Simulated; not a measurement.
# SnTbLi2Cl4, PBE: a self-consistent calculation at fixed positions

Program: an electronic-structure code (development build), plane waves with its own PAW datasets. The cell is a known structure type with other elements put in, at an estimated volume. It was generated, and needn't be a real material.

## Input

Lengths are in Å, energies in eV and positions fractional. Keys for the starting density, mixing and convergence are left out.

```yaml
crystal:
  lattice:
    - [-3.47073406, 3.47073406, 4.12693724]
    - [3.47073406, -3.47073406, 4.12693724]
    - [3.47073406, 3.47073406, -4.12693724]
  atoms:
    - { symbol: Sn, position: [0.0, 0.0, 0.0], spin: 0.0 }
    - { symbol: Tb, position: [0.5, 0.5, 0.0], spin: 6.0 }
    - { symbol: Li, position: [0.25, 0.75, 0.5], spin: 0.0 }
    - { symbol: Li, position: [0.75, 0.25, 0.5], spin: 0.0 }
    - { symbol: Cl, position: [0.03526, 0.03526, 0.4132], spin: 0.0 }
    - { symbol: Cl, position: [0.96474, 0.37794, 0.0], spin: 0.0 }
    - { symbol: Cl, position: [0.62206, 0.62206, 0.5868], spin: 0.0 }
    - { symbol: Cl, position: [0.37794, 0.96474, 0.0], spin: 0.0 }
kpoints:
  mp_grid: { grid: [4, 4, 4], shift: [0.0, 0.0, 0.0] }
magnetization:
  spin_polarized: true
scf:
  occupations: { method: fermi_dirac }
hamiltonian:
  pseudopotentials: { kind: paw }
  xc: pbe
basis:
  ecutwfc: 420
```

## Result

- Free energy: -20701.1256 eV per cell, -2587.6407 eV per atom (its zero depends on the PAW datasets)
- Energy extrapolated to zero smearing: -20700.9496 eV per cell
- Valence electrons: 67
- k-points at the start of the run: 36 (the crystal's symmetry wasn't imposed)
- Spin: collinear
- Total spin moment of the cell: about 6.9 μB

Electrons near each atom are the smooth valence density's integral over a sphere (radii in Å: Sn 1.40, Tb 1.40, Li 1.40, Cl 1.28). The spheres may overlap, only waves up to 11 Å⁻¹ are summed, and the values aren't ionic charges. The spin moments are the program's own, from other spheres that don't overlap.

| Atom | Electrons | Spin moment, μB |
|---|---|---|
| Sn 1 | 12.35 | 0.03 |
| Tb 2 | 16.72 | 5.66 |
| Li 3 | 2.51 | 0.04 |
| Li 4 | 2.51 | 0.04 |
| Cl 5 | 6.26 | 0.03 |
| Cl 6 | 6.26 | 0.03 |
| Cl 7 | 6.26 | 0.03 |
| Cl 8 | 6.26 | 0.03 |

Long-wave Fourier components of the smooth valence density, as its integral over the cell times exp(-iG·r), in electrons:

| h k l | d, Å | Re | Im |
|---|---|---|---|
| 0 1 0 | 5.312 | -1.40 | 0.00 |
| 0 1 -1 | 5.312 | -1.40 | 0.00 |
| 1 0 0 | 5.312 | -1.40 | 0.00 |
| 1 0 -1 | 5.312 | -1.40 | 0.00 |
| 0 0 1 | 4.908 | 23.2 | 0.00 |
| 1 -1 0 | 4.908 | 23.2 | 0.00 |
| 1 1 -1 | 4.127 | 9.30 | 0.00 |
| 1 -1 1 | 3.471 | 11.5 | 0.00 |
| 1 -1 -1 | 3.471 | 11.5 | 0.00 |
| 0 2 -1 | 3.159 | 23.7 | 11.7 |
| 1 1 0 | 3.159 | 23.7 | -11.7 |
| 1 1 -2 | 3.159 | 23.7 | -11.7 |
| 2 0 -1 | 3.159 | 23.7 | 11.7 |
| 0 1 1 | 2.906 | -4.88 | -5.89 |

This state isn't known to be the ground state. An open f shell has many self-consistent states, and a run often ends in a higher one.
